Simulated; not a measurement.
# Zn2Rh2Yb, PBE with spin-orbit coupling: a self-consistent calculation at fixed positions

Program: an electronic-structure code (development build), plane waves with its own PAW datasets. The cell is a known structure type with other elements put in, at an estimated volume. It was generated, and needn't be a real material.

## Input

Lengths are in Å, energies in eV and positions fractional. Keys for the starting density, mixing and convergence are left out.

```yaml
crystal:
  lattice:
    - [1.983786, 3.436016, 0.0]
    - [-1.983786, 3.436016, 0.0]
    - [0.0, 0.0, 6.631302]
  atoms:
    - { symbol: Zn, position: [0.3333, 0.3334, 0.634] }
    - { symbol: Zn, position: [0.6667, 0.6666, 0.366] }
    - { symbol: Rh, position: [0.3333, 0.3334, 0.2589] }
    - { symbol: Rh, position: [0.6667, 0.6666, 0.7411] }
    - { symbol: Yb, position: [0.0, 0.0, 0.0] }
kpoints:
  mp_grid: { grid: [5, 5, 3], shift: [0.0, 0.0, 0.5] }
magnetization:
  noncollinear: true
  spin_orbit: true
scf:
  occupations: { method: fermi_dirac }
hamiltonian:
  pseudopotentials: { kind: paw_fr }
  xc: pbe
basis:
  ecutwfc: 420
```

## Result

- Free energy: -33259.0543 eV per cell, -6651.8109 eV per atom (its zero depends on the PAW datasets)
- Energy extrapolated to zero smearing: -33258.9449 eV per cell
- Valence electrons: 82
- k-points at the start of the run: 24
- Spin: spinor wavefunctions, with every site's spin moment under 0.01 μB

Electrons near each atom are the smooth valence density's integral over a sphere (radii in Å: Zn 1.40, Rh 1.40, Yb 1.40). The spheres may overlap, only waves up to 11 Å⁻¹ are summed, and the values aren't ionic charges.

| Atom | Electrons |
|---|---|
| Zn 1 | 11.64 |
| Zn 2 | 11.64 |
| Rh 3 | 16.44 |
| Rh 4 | 16.44 |
| Yb 5 | 22.08 |

Long-wave Fourier components of the smooth valence density, as its integral over the cell times exp(-iG·r), in electrons:

| h k l | d, Å | Re | Im |
|---|---|---|---|
| 0 0 1 | 6.631 | 5.39 | 0.00 |
| 0 1 0 | 3.436 | -3.29 | 0.00 |
| 1 0 0 | 3.436 | -3.27 | 0.00 |
| 1 1 0 | 3.436 | -3.27 | 0.00 |
| 0 0 2 | 3.316 | -7.79 | 0.00 |
| 0 1 1 | 3.051 | 14.9 | 0.00 |
| 0 1 -1 | 3.051 | 30.6 | 0.00 |
| 1 0 1 | 3.051 | 14.9 | 0.00 |
| 1 0 -1 | 3.051 | 30.6 | 0.00 |
| 1 1 1 | 3.051 | 30.6 | 0.00 |
| 1 1 -1 | 3.051 | 14.9 | 0.00 |
| 0 1 2 | 2.386 | 12.4 | 0.00 |
| 0 1 -2 | 2.386 | 34.2 | 0.00 |
| 1 0 2 | 2.386 | 12.4 | 0.00 |

This state isn't known to be the ground state.
